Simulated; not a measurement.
# Fe2Br4, PBE0: a self-consistent calculation at fixed positions

Program: an electronic-structure code (development build), plane waves with its own PAW datasets. The cell is strained, with displaced atoms. It was generated, and needn't be a real material.

## Input

Lengths are in Å, energies in eV and positions fractional. Keys for the starting density, mixing and convergence are left out.

```yaml
crystal:
  lattice:
    - [5.793259, 3.07814, 0.012486]
    - [-1.991671, 3.183074, 0.05706]
    - [3.855714, 0.034963, 6.272977]
  atoms:
    - { symbol: Fe, position: [0.002091, 0.993957, 0.006992] }
    - { symbol: Fe, position: [0.502825, 0.502976, 0.991123] }
    - { symbol: Br, position: [0.219654, 0.116167, 0.235503] }
    - { symbol: Br, position: [0.71631, 0.610468, 0.229366] }
    - { symbol: Br, position: [0.288125, 0.390858, 0.760431] }
    - { symbol: Br, position: [0.788943, 0.885145, 0.760886] }
kpoints:
  mp_grid: { grid: [2, 3, 2], shift: [0, 0, 0] }
magnetization:
  spin_polarized: false
scf:
  occupations: { method: fermi_dirac, width: 0.1097 }
hamiltonian:
  pseudopotentials: { kind: paw }
  xc: pbe0
basis:
  ecutwfc: 420
```

## Result

The hybrid ran on the mesh above. Its free energy and density were then corrected to a 3×5×3 mesh, by adding the change that a PBE run showed between the two meshes.

- Free energy: -20099.7017 eV per cell, -3349.9503 eV per atom (its zero depends on the PAW datasets)
- Valence electrons: 60
- k-points at the start of the run: 8
- Spin: not polarised

Electrons near each atom are the smooth valence density's integral over a sphere (radii in Å: Fe 1.40, Br 1.40). The spheres may overlap, only waves up to 11 Å⁻¹ are summed, and the values aren't ionic charges.

| Atom | Electrons |
|---|---|
| Fe 1 | 15.13 |
| Fe 2 | 15.15 |
| Br 3 | 6.08 |
| Br 4 | 6.10 |
| Br 5 | 6.08 |
| Br 6 | 6.09 |

Long-wave Fourier components of the smooth valence density, as the integral over the cell of the density times exp(-iG·r), in electrons:

| h k l | d, Å | Re | Im |
|---|---|---|---|
| 0 0 1 | 6.293 | 31.1 | 0.23 |
| 1 0 1 | 5.819 | -0.11 | -1.02 |
| 1 0 0 | 5.793 | -0.09 | 0.04 |
| 0 1 0 | 3.619 | -0.19 | 0.73 |
| 0 1 -1 | 3.559 | 0.09 | 2.04 |
| 1 0 2 | 3.541 | 0.28 | -2.24 |
| 1 0 -1 | 3.523 | 0.02 | 1.35 |
| 1 -1 1 | 3.354 | 16.8 | -0.50 |
| 2 0 1 | 3.272 | 17.1 | -0.47 |
| 1 1 0 | 3.155 | 17.5 | 0.01 |
| 0 0 2 | 3.147 | 11.1 | -0.25 |
| 1 -1 0 | 2.990 | 31.7 | -0.71 |
| 1 -1 2 | 2.930 | 12.5 | -0.57 |
| 2 0 2 | 2.909 | 30.9 | -0.41 |

This state isn't known to be the ground state. Spin polarisation was switched off, and a magnetic state may lie much lower.
